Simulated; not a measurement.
# Cu2FeC6N6, r2SCAN: a self-consistent calculation at fixed positions

Program: an electronic-structure code (development build), plane waves with its own PAW datasets. The cell matches entry 1010358 of the Crystallography Open Database, at 0.972 times its volume per atom.

## Input

Lengths are in Å, energies in eV and positions fractional. Keys for the starting density, mixing and convergence are left out.

```yaml
crystal:
  lattice:
    - [0.0, 4.943345, 4.943345]
    - [4.943345, 0.0, 4.943345]
    - [4.943345, 4.943345, 0.0]
  atoms:
    - { symbol: Cu, position: [0.5, 0.5, 0.5] }
    - { symbol: Cu, position: [0.25, 0.25, 0.25] }
    - { symbol: Fe, position: [0.0, 0.0, 0.0] }
    - { symbol: C, position: [0.81, 0.19, 0.19] }
    - { symbol: C, position: [0.81, 0.19, 0.81] }
    - { symbol: C, position: [0.19, 0.81, 0.81] }
    - { symbol: C, position: [0.19, 0.81, 0.19] }
    - { symbol: C, position: [0.81, 0.81, 0.19] }
    - { symbol: C, position: [0.19, 0.19, 0.81] }
    - { symbol: "N", position: [0.69, 0.31, 0.31] }
    - { symbol: "N", position: [0.69, 0.31, 0.69] }
    - { symbol: "N", position: [0.31, 0.69, 0.69] }
    - { symbol: "N", position: [0.31, 0.69, 0.31] }
    - { symbol: "N", position: [0.69, 0.69, 0.31] }
    - { symbol: "N", position: [0.31, 0.31, 0.69] }
kpoints:
  mp_grid: { grid: [3, 3, 3], shift: [0.0, 0.0, 0.0] }
magnetization:
  spin_polarized: false
scf:
  occupations: { method: gaussian, width: 0.0257 }
  lower_state_search: "off"
hamiltonian:
  pseudopotentials: { kind: paw }
  xc: r2scan
basis:
  ecutwfc: 500
```

## Result

- Free energy: -21555.5258 eV per cell, -1437.0351 eV per atom (its zero depends on the PAW datasets)
- Energy extrapolated to zero smearing: -21555.5195 eV per cell
- Valence electrons: 108
- k-points at the start of the run: 4
- Spin: not polarised

Electrons near each atom are the smooth valence density's integral over a sphere (radii in Å: Cu 1.40, Fe 1.40, C 1.06, N 1.02). The spheres may overlap, only waves up to 11 Å⁻¹ are summed, and the values aren't ionic charges.

| Atom | Electrons |
|---|---|
| Cu 1 | 20.27 |
| Cu 2 | 17.69 |
| Fe 3 | 17.68 |
| C 4 | 4.55 |
| C 5 | 4.55 |
| C 6 | 4.55 |
| C 7 | 4.55 |
| C 8 | 4.55 |
| C 9 | 4.55 |
| N 10 | 5.36 |
| N 11 | 5.36 |
| N 12 | 5.36 |
| N 13 | 5.36 |
| N 14 | 5.36 |
| N 15 | 5.36 |

Long-wave Fourier components of the smooth valence density, as its integral over the cell times exp(-iG·r), in electrons:

| h k l | d, Å | Re | Im |
|---|---|---|---|
| 0 0 1 | 5.708 | -5.31 | -17.1 |
| 0 1 0 | 5.708 | -5.31 | -17.1 |
| 1 0 0 | 5.708 | -5.31 | -17.1 |
| 1 1 1 | 5.708 | -5.31 | 17.1 |
| 0 1 1 | 4.943 | 33.2 | 0.00 |
| 1 0 1 | 4.943 | 33.2 | 0.00 |
| 1 1 0 | 4.943 | 33.2 | 0.00 |
| 0 1 -1 | 3.495 | 37.2 | 0.00 |
| 1 0 -1 | 3.495 | 37.2 | 0.00 |
| 1 1 2 | 3.495 | 37.2 | 0.00 |
| 1 2 1 | 3.495 | 37.2 | 0.00 |
| 1 -1 0 | 3.495 | 37.2 | 0.00 |
| 2 1 1 | 3.495 | 37.2 | 0.00 |
| 0 1 2 | 2.981 | -2.40 | 14.6 |

This state isn't known to be the ground state.
